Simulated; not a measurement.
# Tm4N4, LDA: a self-consistent calculation at fixed positions

Program: an electronic-structure code (development build), plane waves with its own PAW datasets. The cell is strained, with displaced atoms. It was generated, and needn't be a real material.

## Input

Lengths are in Å, energies in eV and positions fractional. Keys for the starting density, mixing and convergence are left out.

```yaml
crystal:
  lattice:
    - [-2.357865, 2.384558, 4.65099]
    - [2.408514, -2.368293, 4.668182]
    - [2.393893, 2.387129, 0.016728]
  atoms:
    - { symbol: Tm, position: [0.018725, 0.997615, 0.015853] }
    - { symbol: Tm, position: [0.045573, 0.460223, 0.516171] }
    - { symbol: Tm, position: [0.501976, 0.993815, 0.434803] }
    - { symbol: Tm, position: [0.449709, 0.537174, 0.961674] }
    - { symbol: "N", position: [0.253107, 0.20161, 0.062938] }
    - { symbol: "N", position: [0.244862, 0.715649, 0.508008] }
    - { symbol: "N", position: [0.727524, 0.250817, 0.537275] }
    - { symbol: "N", position: [0.74828, 0.759553, 0.988962] }
kpoints:
  mp_grid: { grid: [4, 4, 5], shift: [0.5, 0.5, 0.5] }
magnetization:
  spin_polarized: false
scf:
  occupations: { method: fermi_dirac, width: 0.0538 }
  lower_state_search: "off"
hamiltonian:
  pseudopotentials: { kind: paw }
  xc: lda
basis:
  ecutwfc: 420
```

## Result

- Free energy: -52233.0929 eV per cell, -6529.1366 eV per atom (its zero depends on the PAW datasets)
- Energy extrapolated to zero smearing: -52232.9176 eV per cell
- Valence electrons: 112
- k-points at the start of the run: 40
- Spin: not polarised

Electrons near each atom are the smooth valence density's integral over a sphere (radii in Å: Tm 1.40, N 1.02). The spheres may overlap, only waves up to 11 Å⁻¹ are summed, and the values aren't ionic charges.

| Atom | Electrons |
|---|---|
| Tm 1 | 21.30 |
| Tm 2 | 21.27 |
| Tm 3 | 21.45 |
| Tm 4 | 21.39 |
| N 5 | 5.03 |
| N 6 | 5.02 |
| N 7 | 4.69 |
| N 8 | 4.72 |

Long-wave Fourier components of the smooth valence density, as its integral over the cell times exp(-iG·r), in electrons:

| h k l | d, Å | Re | Im |
|---|---|---|---|
| 0 1 0 | 5.470 | 1.80 | 0.87 |
| 1 0 0 | 5.443 | -0.61 | -14.0 |
| 1 1 0 | 4.659 | -0.13 | 0.47 |
| 0 0 1 | 3.381 | 0.70 | -2.80 |
| 1 -1 0 | 3.365 | -0.34 | 15.2 |
| 0 1 1 | 2.886 | 2.33 | -5.95 |
| 1 0 1 | 2.876 | 0.00 | 0.64 |
| 1 0 -1 | 2.867 | 1.38 | -4.44 |
| 0 1 -1 | 2.865 | 4.51 | 20.3 |
| 1 2 0 | 2.826 | -3.56 | 2.41 |
| 2 1 0 | 2.815 | 0.60 | -4.29 |
| 1 1 1 | 2.749 | 44.4 | 5.96 |
| 0 2 0 | 2.735 | 44.2 | -0.76 |
| 1 1 -1 | 2.723 | 46.5 | -10.7 |

This state isn't known to be the ground state.
